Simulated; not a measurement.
# Mn2Au4Tl4Dy4, a composed functional +U: a self-consistent calculation at fixed positions

Program: an electronic-structure code (development build), plane waves with its own PAW datasets. The cell is a stack of two films. It was generated, and needn't be a real material.

## Input

Lengths are in Å, energies in eV and positions fractional. Keys for the starting density, mixing and convergence are left out.

```yaml
crystal:
  lattice:
    - [4.38302, -0.009625, 0.001704]
    - [0.591009, -3.457672, 0.003785]
    - [0.008242, -0.021579, 20.982853]
  atoms:
    - { symbol: Mn, position: [0.554239, 0.568532, 0.126522] }
    - { symbol: Mn, position: [0.866149, 0.413192, 0.282366] }
    - { symbol: Au, position: [0.692579, 0.951621, 0.035279] }
    - { symbol: Au, position: [0.9994, 0.810002, 0.187696] }
    - { symbol: Au, position: [0.174528, 0.236443, 0.071828] }
    - { symbol: Au, position: [0.473587, 0.06961, 0.230504] }
    - { symbol: Tl, position: [0.784994, 0.018351, 0.363608] }
    - { symbol: Tl, position: [0.767637, 0.05893, 0.52788] }
    - { symbol: Tl, position: [0.76949, 0.98853, 0.68878] }
    - { symbol: Tl, position: [0.73645, 0.998961, 0.855822] }
    - { symbol: Dy, position: [0.275336, 0.474824, 0.445808] }
    - { symbol: Dy, position: [0.259241, 0.51885, 0.612064] }
    - { symbol: Dy, position: [0.250052, 0.568312, 0.776381] }
    - { symbol: Dy, position: [0.243304, 0.48879, 0.947249] }
kpoints:
  mp_grid: { grid: [4, 5, 1], shift: [0.0, 0.5, 0.0] }
magnetization:
  spin_polarized: false
scf:
  occupations: { method: fermi_dirac }
hamiltonian:
  pseudopotentials: { kind: paw }
  xc: { exchange: r2scan, correlation: pbesol }
  hubbard:
    projectors: all-electron-ortho-atomic
    sites:
      - { species: Dy, l: f, u_eff: 4.12 }
      - { species: Mn, l: d, u_eff: 5.68 }
basis:
  ecutwfc: 500
```

## Result

- Free energy: -148902.4541 eV per cell, -10635.8896 eV per atom (its zero depends on the PAW datasets)
- Energy extrapolated to zero smearing: -148902.2714 eV per cell
- Valence electrons: 238
- k-points at the start of the run: 11
- Spin: not polarised

Electrons near each atom are the smooth valence density's integral over a sphere (radii in Å: Mn 1.40, Au 1.40, Tl 1.40, Dy 1.40). The spheres may overlap, only waves up to 11 Å⁻¹ are summed, and the values aren't ionic charges.

| Atom | Electrons |
|---|---|
| Mn 1 | 14.46 |
| Mn 2 | 14.62 |
| Au 3 | 18.12 |
| Au 4 | 18.11 |
| Au 5 | 18.16 |
| Au 6 | 18.09 |
| Tl 7 | 11.61 |
| Tl 8 | 11.48 |
| Tl 9 | 11.49 |
| Tl 10 | 11.45 |
| Dy 11 | 17.96 |
| Dy 12 | 17.97 |
| Dy 13 | 17.95 |
| Dy 14 | 17.90 |

Eigenvalues of the Hubbard occupation matrices (for one spin):

- Mn 1 3d: 0.04 0.05 0.91 0.95 0.97
- Mn 2 3d: 0.04 0.05 0.89 0.96 0.96
- Dy 11 4f: 0.00 0.00 0.91 0.99 0.99 0.99 1.00
- Dy 12 4f: 0.00 0.00 0.88 0.99 0.99 0.99 1.00
- Dy 13 4f: 0.00 0.00 0.88 0.99 0.99 1.00 1.00
- Dy 14 4f: 0.00 0.00 0.88 0.99 0.99 1.00 1.00

Long-wave Fourier components of the smooth valence density, as its integral over the cell times exp(-iG·r), in electrons:

| h k l | d, Å | Re | Im |
|---|---|---|---|
| 0 0 1 | 20.983 | 22.5 | -26.9 |
| 0 0 2 | 10.491 | -3.51 | -25.7 |
| 0 0 3 | 6.994 | -6.09 | -3.91 |
| 0 0 4 | 5.246 | 10.6 | -0.65 |
| 1 0 0 | 4.319 | -1.01 | -13.1 |
| 1 0 1 | 4.230 | 16.7 | -2.53 |
| 1 0 -1 | 4.230 | -25.9 | -0.20 |
| 0 0 5 | 4.197 | 14.4 | -20.5 |
| 1 0 2 | 3.994 | -9.30 | -10.1 |
| 1 0 -2 | 3.993 | -1.76 | -19.4 |
| 1 0 3 | 3.675 | -0.95 | 13.0 |
| 1 0 -3 | 3.674 | 12.2 | 5.14 |
| 0 0 6 | 3.497 | -20.5 | 8.04 |
| 0 1 0 | 3.456 | -12.1 | -2.57 |

A later search on this cell and these settings reached a lower state, so the state above isn't the ground state.
